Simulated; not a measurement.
# HfSi3, a composed functional: a self-consistent calculation at fixed positions

Program: an electronic-structure code (development build), plane waves with its own PAW datasets. The cell is a known structure type with other elements put in, at an estimated volume, with no exact symmetry. It was generated, and needn't be a real material.

## Input

Lengths are in Å, energies in eV and positions fractional. Keys for the starting density, mixing and convergence are left out.

```yaml
crystal:
  lattice:
    - [0.01375331, 3.8500196, -0.02454885]
    - [3.80085199, 0.01375331, 0.00326683]
    - [1.90350081, 1.96045146, -4.49216139]
  atoms:
    - { symbol: Hf, position: [0.052384, 0.957762, 0.985103] }
    - { symbol: Si, position: [0.414611, 0.49646, 0.067057] }
    - { symbol: Si, position: [0.740292, 0.331215, 0.460206] }
    - { symbol: Si, position: [0.248961, 0.75611, 0.515213] }
kpoints:
  mp_grid: { grid: [5, 5, 4], shift: [0.5, 0.5, 0.5] }
magnetization:
  spin_polarized: false
scf:
  occupations: { method: fermi_dirac }
  lower_state_search: "off"
hamiltonian:
  pseudopotentials: { kind: paw }
  xc: { exchange: b88, correlation: none }
basis:
  ecutwfc: 420
```

## Result

- Free energy: -17507.2654 eV per cell, -4376.8163 eV per atom (its zero depends on the PAW datasets)
- Energy extrapolated to zero smearing: -17507.2379 eV per cell
- Valence electrons: 38
- k-points at the start of the run: 50
- Spin: not polarised

Electrons near each atom are the smooth valence density's integral over a sphere (radii in Å: Hf 1.40, Si 1.40). The spheres may overlap, only waves up to 11 Å⁻¹ are summed, and the values aren't ionic charges.

| Atom | Electrons |
|---|---|
| Hf 1 | 24.33 |
| Si 2 | 3.76 |
| Si 3 | 3.49 |
| Si 4 | 3.40 |

Long-wave Fourier components of the smooth valence density, as its integral over the cell times exp(-iG·r), in electrons:

| h k l | d, Å | Re | Im |
|---|---|---|---|
| 0 0 1 | 4.481 | 18.9 | 0.72 |
| 1 0 1 | 3.554 | 17.7 | -4.72 |
| 1 0 0 | 3.521 | 16.6 | -7.09 |
| 0 1 0 | 3.501 | 16.1 | 5.28 |
| 0 1 1 | 3.497 | 16.6 | 7.38 |
| 1 1 1 | 2.715 | 15.4 | 0.89 |
| 1 -1 0 | 2.695 | 12.5 | -9.14 |
| 1 0 2 | 2.375 | 13.5 | -2.05 |
| 0 1 -1 | 2.351 | 14.0 | 2.16 |
| 0 1 2 | 2.347 | 12.7 | 6.55 |
| 1 0 -1 | 2.346 | 12.7 | -6.24 |
| 1 1 2 | 2.330 | 15.2 | 1.60 |
| 1 -1 1 | 2.320 | 13.2 | -6.48 |
| 1 1 0 | 2.314 | 15.1 | -0.86 |

This state isn't known to be the ground state.
